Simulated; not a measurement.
# N2Cd2S8Li4, r2SCAN: a self-consistent calculation at fixed positions

Program: an electronic-structure code (development build), plane waves with its own PAW datasets. The cell is a known structure type with other elements put in, then strained and with its atoms displaced. It was generated, and needn't be a real material.

## Input

Lengths are in Å, energies in eV and positions fractional. Keys for the starting density, mixing and convergence are left out.

```yaml
crystal:
  lattice:
    - [7.741944, -0.01295, 0.083877]
    - [-0.011344, 6.727252, -0.03087]
    - [0.068411, -0.028744, 6.254002]
  atoms:
    - { symbol: "N", position: [0.505363, 0.164013, 0.79414] }
    - { symbol: "N", position: [0.007346, 0.836777, 0.314998] }
    - { symbol: Cd, position: [0.488873, 0.842151, 0.299844] }
    - { symbol: Cd, position: [0.01108, 0.189324, 0.804235] }
    - { symbol: S, position: [0.49327, 0.185002, 0.154831] }
    - { symbol: S, position: [0.987103, 0.806303, 0.672508] }
    - { symbol: S, position: [0.499224, 0.84345, 0.707846] }
    - { symbol: S, position: [0.011524, 0.157732, 0.179218] }
    - { symbol: S, position: [0.267213, 0.340255, 0.683027] }
    - { symbol: S, position: [0.234594, 0.661252, 0.176779] }
    - { symbol: S, position: [0.753317, 0.349366, 0.681572] }
    - { symbol: S, position: [0.748434, 0.650471, 0.160478] }
    - { symbol: Li, position: [0.246845, 0.330329, 0.324582] }
    - { symbol: Li, position: [0.264246, 0.679969, 0.807181] }
    - { symbol: Li, position: [0.734128, 0.32891, 0.303661] }
    - { symbol: Li, position: [0.740729, 0.671414, 0.812144] }
kpoints:
  mp_grid: { grid: [3, 3, 3], shift: [0.0, 0.5, 0.5] }
magnetization:
  spin_polarized: false
scf:
  occupations: { method: fermi_dirac }
  lower_state_search: "off"
hamiltonian:
  pseudopotentials: { kind: paw }
  xc: r2scan
basis:
  ecutwfc: 500
```

## Result

- Free energy: -25371.7678 eV per cell, -1585.7355 eV per atom (its zero depends on the PAW datasets)
- Energy extrapolated to zero smearing: -25371.6248 eV per cell
- Valence electrons: 110
- k-points at the start of the run: 14
- Spin: not polarised

Electrons near each atom are the smooth valence density's integral over a sphere (radii in Å: N 1.02, Cd 1.40, S 1.32, Li 1.40). The spheres may overlap, only waves up to 11 Å⁻¹ are summed, and the values aren't ionic charges.

| Atom | Electrons |
|---|---|
| N 1 | 4.21 |
| N 2 | 4.18 |
| Cd 3 | 18.80 |
| Cd 4 | 18.93 |
| S 5 | 5.17 |
| S 6 | 5.09 |
| S 7 | 5.19 |
| S 8 | 5.19 |
| S 9 | 5.24 |
| S 10 | 5.17 |
| S 11 | 5.17 |
| S 12 | 5.14 |
| Li 13 | 3.11 |
| Li 14 | 3.12 |
| Li 15 | 2.99 |
| Li 16 | 3.36 |

Long-wave Fourier components of the smooth valence density, as its integral over the cell times exp(-iG·r), in electrons:

| h k l | d, Å | Re | Im |
|---|---|---|---|
| 1 0 0 | 7.740 | -0.61 | -2.75 |
| 0 1 0 | 6.727 | 14.6 | -1.44 |
| 0 0 1 | 6.253 | 1.89 | 1.06 |
| 1 -1 0 | 5.086 | -2.43 | 19.6 |
| 1 1 0 | 5.069 | -3.53 | -23.3 |
| 1 0 1 | 4.917 | 5.64 | 22.9 |
| 1 0 -1 | 4.813 | 7.85 | -22.0 |
| 0 1 -1 | 4.601 | -26.3 | -6.05 |
| 0 1 1 | 4.559 | 25.1 | -11.6 |
| 1 -1 1 | 3.987 | 1.93 | 12.1 |
| 1 1 1 | 3.952 | 3.31 | 4.62 |
| 1 1 -1 | 3.924 | 1.45 | -8.66 |
| 1 -1 -1 | 3.905 | 5.66 | -9.76 |
| 2 0 0 | 3.870 | 29.2 | -0.38 |

This state isn't known to be the ground state.
